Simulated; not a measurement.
# K2Cd2Sb2, LDA: a self-consistent calculation at fixed positions

Program: an electronic-structure code (development build), plane waves with its own PAW datasets. The cell is a known structure type with other elements put in, then strained and with its atoms displaced. It was generated, and needn't be a real material.

## Input

Lengths are in Å, energies in eV and positions fractional. Keys for the starting density, mixing and convergence are left out.

```yaml
crystal:
  lattice:
    - [4.257151, -0.017389, -0.064131]
    - [-2.143634, 3.946005, 0.0816]
    - [-0.155157, 0.138382, 11.133558]
  atoms:
    - { symbol: K, position: [0.977106, 0.99348, 0.003348] }
    - { symbol: K, position: [0.992267, 0.008609, 0.503506] }
    - { symbol: Cd, position: [0.330496, 0.656441, 0.74736] }
    - { symbol: Cd, position: [0.646231, 0.320675, 0.249828] }
    - { symbol: Sb, position: [0.314352, 0.662479, 0.247396] }
    - { symbol: Sb, position: [0.658168, 0.316522, 0.751615] }
kpoints:
  mp_grid: { grid: [5, 5, 2], shift: [0.0, 0.0, 0.0] }
magnetization:
  spin_polarized: false
scf:
  occupations: { method: fermi_dirac }
  lower_state_search: "off"
hamiltonian:
  pseudopotentials: { kind: paw }
  xc: lda
basis:
  ecutwfc: 420
```

## Result

- Free energy: -31901.1284 eV per cell, -5316.8547 eV per atom (its zero depends on the PAW datasets)
- Energy extrapolated to zero smearing: -31901.1140 eV per cell
- Valence electrons: 88
- k-points at the start of the run: 26
- Spin: not polarised

Electrons near each atom are the smooth valence density's integral over a sphere (radii in Å: K 1.40, Cd 1.40, Sb 1.40). The spheres may overlap, only waves up to 11 Å⁻¹ are summed, and the values aren't ionic charges.

| Atom | Electrons |
|---|---|
| K 1 | 7.83 |
| K 2 | 7.82 |
| Cd 3 | 19.09 |
| Cd 4 | 19.09 |
| Sb 5 | 13.42 |
| Sb 6 | 13.42 |

Long-wave Fourier components of the smooth valence density, as the integral over the cell of the density times exp(-iG·r), in electrons:

| h k l | d, Å | Re | Im |
|---|---|---|---|
| 0 0 1 | 11.127 | 0.08 | 0.01 |
| 0 0 2 | 5.564 | -46.0 | -1.41 |
| 0 1 0 | 3.936 | -13.2 | -1.86 |
| 1 -1 0 | 3.755 | -13.9 | 0.97 |
| 0 1 1 | 3.740 | -7.83 | -0.28 |
| 1 0 0 | 3.732 | -14.6 | -0.93 |
| 0 0 3 | 3.709 | -0.11 | 0.03 |
| 0 1 -1 | 3.682 | 7.84 | 1.05 |
| 1 -1 -1 | 3.599 | 9.55 | -0.50 |
| 1 0 -1 | 3.553 | -7.01 | 0.43 |
| 1 0 1 | 3.524 | 6.88 | 0.98 |
| 1 -1 1 | 3.519 | -9.63 | 0.13 |
| 0 1 2 | 3.252 | 34.3 | 1.42 |
| 0 1 -2 | 3.176 | 32.2 | 1.60 |

This state isn't known to be the ground state.
